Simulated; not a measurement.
# P4Re8Ba, r2SCAN: a self-consistent calculation at fixed positions

Program: an electronic-structure code (development build), plane waves with its own PAW datasets. The cell is a slab in vacuum. It was generated, and needn't be a real material.

## Input

Lengths are in Å, energies in eV and positions fractional. Keys for the starting density, mixing and convergence are left out.

```yaml
crystal:
  lattice:
    - [7.605539, 0.0, 0.0]
    - [0.67033, -3.710809, 0.0]
    - [0.0, 0.0, 23.35944004]
  atoms:
    - { symbol: P, position: [0.835458, 0.02297, 0.54483584] }
    - { symbol: P, position: [0.381425, 0.771949, 0.5889375] }
    - { symbol: P, position: [0.209006, 0.383626, 0.43633426] }
    - { symbol: P, position: [0.650306, 0.642107, 0.38774424] }
    - { symbol: Re, position: [0.618356, 0.114989, 0.61350499] }
    - { symbol: Re, position: [0.131562, 0.913422, 0.50289063] }
    - { symbol: Re, position: [0.431495, 0.327515, 0.36387859] }
    - { symbol: Re, position: [0.90548, 0.514075, 0.47670277] }
    - { symbol: Re, position: [0.678425, 0.141391, 0.45721065] }
    - { symbol: Re, position: [0.668061, 0.607139, 0.53830505] }
    - { symbol: Re, position: [0.36805, 0.290346, 0.5215669] }
    - { symbol: Re, position: [0.382653, 0.799953, 0.44642032] }
    - { symbol: Ba, position: [0.062391, 0.372314, 0.63612142] }
kpoints:
  mp_grid: { grid: [3, 5, 1], shift: [0.0, 0.0, 0.0] }
magnetization:
  spin_polarized: false
scf:
  occupations: { method: cold, width: 0.0223 }
  lower_state_search: "off"
hamiltonian:
  pseudopotentials: { kind: paw }
  xc: r2scan
efield:
  axis: 3
  dipole_correction: true
basis:
  ecutwfc: 500
```

## Result

- Free energy: -96036.3706 eV per cell, -7387.4131 eV per atom (its zero depends on the PAW datasets)
- Energy extrapolated to zero smearing: -96036.3704 eV per cell
- Valence electrons: 150
- k-points at the start of the run: 8
- Spin: not polarised

Electrons near each atom are the smooth valence density's integral over a sphere (radii in Å: P 1.39, Re 1.40, Ba 1.40). The spheres may overlap, only waves up to 11 Å⁻¹ are summed, and the values aren't ionic charges.

| Atom | Electrons |
|---|---|
| P 1 | 6.02 |
| P 2 | 5.02 |
| P 3 | 5.77 |
| P 4 | 5.00 |
| Re 5 | 13.76 |
| Re 6 | 14.35 |
| Re 7 | 13.71 |
| Re 8 | 14.34 |
| Re 9 | 14.19 |
| Re 10 | 14.65 |
| Re 11 | 14.32 |
| Re 12 | 14.57 |
| Ba 13 | 7.40 |

Long-wave Fourier components of the smooth valence density, as its integral over the cell times exp(-iG·r), in electrons:

| h k l | d, Å | Re | Im |
|---|---|---|---|
| 0 0 1 | 23.359 | -131 | -0.46 |
| 0 0 2 | 11.680 | 87.0 | 1.60 |
| 0 0 3 | 7.787 | -41.3 | -3.52 |
| 1 0 0 | 7.484 | -28.4 | 3.22 |
| 1 0 1 | 7.128 | 15.6 | 5.39 |
| 1 0 -1 | 7.128 | 29.0 | -12.1 |
| 1 0 2 | 6.302 | 2.64 | -6.62 |
| 1 0 -2 | 6.302 | -17.1 | 12.9 |
| 0 0 4 | 5.840 | 14.2 | 5.97 |
| 1 0 3 | 5.396 | -16.8 | 0.65 |
| 1 0 -3 | 5.396 | -0.59 | -3.72 |
| 0 0 5 | 4.672 | -9.28 | -8.52 |
| 1 0 4 | 4.604 | 20.8 | 6.00 |
| 1 0 -4 | 4.604 | 15.2 | -9.53 |

This state isn't known to be the ground state.
